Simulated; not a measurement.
# W2BiFeN8, r2SCAN: a self-consistent calculation at fixed positions

Program: an electronic-structure code (development build), plane waves with its own PAW datasets. The cell is a known structure type with other elements put in, at an estimated volume, with no exact symmetry. It was generated, and needn't be a real material.

## Input

Lengths are in Å, energies in eV and positions fractional. Keys for the starting density, mixing and convergence are left out.

```yaml
crystal:
  lattice:
    - [6.13070842, 0.0, 0.0]
    - [-2.12810498, 5.75918173, 0.0]
    - [-0.16399649, -2.1176379, 4.58463752]
  atoms:
    - { symbol: W, position: [0.0449, 0.6198, 0.3987] }
    - { symbol: W, position: [0.3816, 0.5812, 0.8943] }
    - { symbol: Bi, position: [0.7119, 0.0995, 0.6489] }
    - { symbol: Fe, position: [0.2125, 0.1007, 0.1463] }
    - { symbol: "N", position: [0.167, 0.794, 0.186] }
    - { symbol: "N", position: [0.943, 0.847, 0.621] }
    - { symbol: "N", position: [0.796, 0.367, 0.119] }
    - { symbol: "N", position: [0.204, 0.392, 0.102] }
    - { symbol: "N", position: [0.497, 0.365, 0.647] }
    - { symbol: "N", position: [0.66, 0.815, 0.096] }
    - { symbol: "N", position: [0.047, 0.411, 0.617] }
    - { symbol: "N", position: [0.371, 0.792, 0.685] }
kpoints:
  mp_grid: { grid: [3, 4, 4], shift: [0.0, 0.5, 0.0] }
magnetization:
  spin_polarized: false
scf:
  occupations: { method: fermi_dirac }
  lower_state_search: "off"
hamiltonian:
  pseudopotentials: { kind: paw }
  xc: r2scan
basis:
  ecutwfc: 500
```

## Result

- Free energy: -40756.3711 eV per cell, -3396.3643 eV per atom (its zero depends on the PAW datasets)
- Energy extrapolated to zero smearing: -40756.2221 eV per cell
- Valence electrons: 99
- k-points at the start of the run: 24
- Spin: not polarised

Electrons near each atom are the smooth valence density's integral over a sphere (radii in Å: W 1.40, Bi 1.40, Fe 1.40, N 1.02). The spheres may overlap, only waves up to 11 Å⁻¹ are summed, and the values aren't ionic charges.

| Atom | Electrons |
|---|---|
| W 1 | 14.13 |
| W 2 | 13.78 |
| Bi 3 | 12.63 |
| Fe 4 | 15.48 |
| N 5 | 5.01 |
| N 6 | 4.92 |
| N 7 | 4.85 |
| N 8 | 4.92 |
| N 9 | 4.82 |
| N 10 | 4.86 |
| N 11 | 4.84 |
| N 12 | 4.86 |

Long-wave Fourier components of the smooth valence density, as its integral over the cell times exp(-iG·r), in electrons:

| h k l | d, Å | Re | Im |
|---|---|---|---|
| 1 0 0 | 5.646 | 6.33 | -16.0 |
| 0 1 0 | 5.228 | -3.26 | 2.28 |
| 1 -1 0 | 4.902 | -7.09 | 5.89 |
| 0 0 1 | 4.585 | 2.72 | -0.43 |
| 0 1 -1 | 4.510 | -0.27 | -0.19 |
| 1 0 -1 | 3.945 | 3.04 | 2.56 |
| 1 -1 1 | 3.810 | -1.25 | 0.27 |
| 1 1 -1 | 3.294 | 15.4 | -32.9 |
| 1 0 1 | 3.268 | -21.2 | -26.5 |
| 1 1 0 | 3.257 | 2.67 | 6.97 |
| 2 -1 0 | 3.023 | -12.8 | -22.2 |
| 1 -1 -1 | 3.022 | 30.5 | 8.31 |
| 1 -2 1 | 2.920 | 16.1 | -25.7 |
| 0 1 1 | 2.897 | -0.34 | -5.63 |

This state isn't known to be the ground state.
